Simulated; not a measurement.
# PrO3Ba, PBE +U with spin-orbit coupling: a self-consistent calculation at fixed positions

Program: an electronic-structure code (development build), plane waves with its own PAW datasets. The cell is a known structure type with other elements put in, at an estimated volume. It was generated, and needn't be a real material.

## Input

Lengths are in Å, energies in eV and positions fractional. Keys for the starting density, mixing and convergence are left out.

```yaml
crystal:
  lattice:
    - [4.43913831, 0.0, 0.0]
    - [0.0, 4.43913831, 0.0]
    - [0.0, 0.0, 4.43913831]
  atoms:
    - { symbol: Pr, position: [0.0, 0.0, 0.0] }
    - { symbol: O, position: [0.5, 0.0, 0.0] }
    - { symbol: O, position: [0.0, 0.5, 0.0] }
    - { symbol: O, position: [0.0, 0.0, 0.5] }
    - { symbol: Ba, position: [0.5, 0.5, 0.5] }
kpoints:
  mp_grid: { grid: [4, 4, 4], shift: [0.5, 0.5, 0.5] }
magnetization:
  noncollinear: true
  spin_orbit: true
scf:
  occupations: { method: fermi_dirac, width: 0.0227 }
hamiltonian:
  pseudopotentials: { kind: paw_fr }
  xc: pbe
  hubbard:
    projectors: all-electron-ortho-atomic
    sites: [{ species: Pr, l: f, u_eff: 4.66 }]
basis:
  ecutwfc: 420
```

## Result

- Free energy: -14602.0641 eV per cell, -2920.4128 eV per atom (its zero depends on the PAW datasets)
- Energy extrapolated to zero smearing: -14602.0640 eV per cell
- Valence electrons: 41
- k-points at the start of the run: 32 (the crystal's symmetry wasn't imposed)
- Spin: spinor wavefunctions, with every site's spin moment under 0.01 μB

Electrons near each atom are the smooth valence density's integral over a sphere (radii in Å: Pr 1.40, O 0.95, Ba 1.40). The spheres may overlap, only waves up to 11 Å⁻¹ are summed, and the values aren't ionic charges.

| Atom | Electrons |
|---|---|
| Pr 1 | 10.70 |
| O 2 | 5.65 |
| O 3 | 5.65 |
| O 4 | 5.65 |
| Ba 5 | 7.30 |

Eigenvalues of the Hubbard occupation matrices (spin and orbital together):

- Pr 1 4f: 0.00 0.00 0.03 0.03 0.03 0.03 0.04 0.04 0.09 0.09 0.10 0.10 0.71 0.71

Long-wave Fourier components of the smooth valence density, as the integral over the cell of the density times exp(-iG·r), in electrons:

| h k l | d, Å | Re | Im |
|---|---|---|---|
| 0 0 1 | 4.439 | 8.06 | 0.00 |
| 0 1 0 | 4.439 | 8.06 | 0.00 |
| 1 0 0 | 4.439 | 8.06 | 0.00 |
| 0 1 1 | 3.139 | 4.90 | 0.00 |
| 0 1 -1 | 3.139 | 4.90 | 0.00 |
| 1 0 1 | 3.139 | 4.90 | 0.00 |
| 1 0 -1 | 3.139 | 4.90 | 0.00 |
| 1 1 0 | 3.139 | 4.90 | 0.00 |
| 1 -1 0 | 3.139 | 4.90 | 0.00 |
| 1 1 1 | 2.563 | -10.2 | 0.00 |
| 1 1 -1 | 2.563 | -10.3 | 0.00 |
| 1 -1 1 | 2.563 | -10.3 | 0.00 |
| 1 -1 -1 | 2.563 | -10.3 | 0.00 |
| 0 0 2 | 2.220 | 15.1 | 0.00 |

A later search on this cell and these settings reached a state 230 meV per atom lower, so the state above isn't the ground state. An open f shell has many self-consistent states, and a run often ends in a higher one.
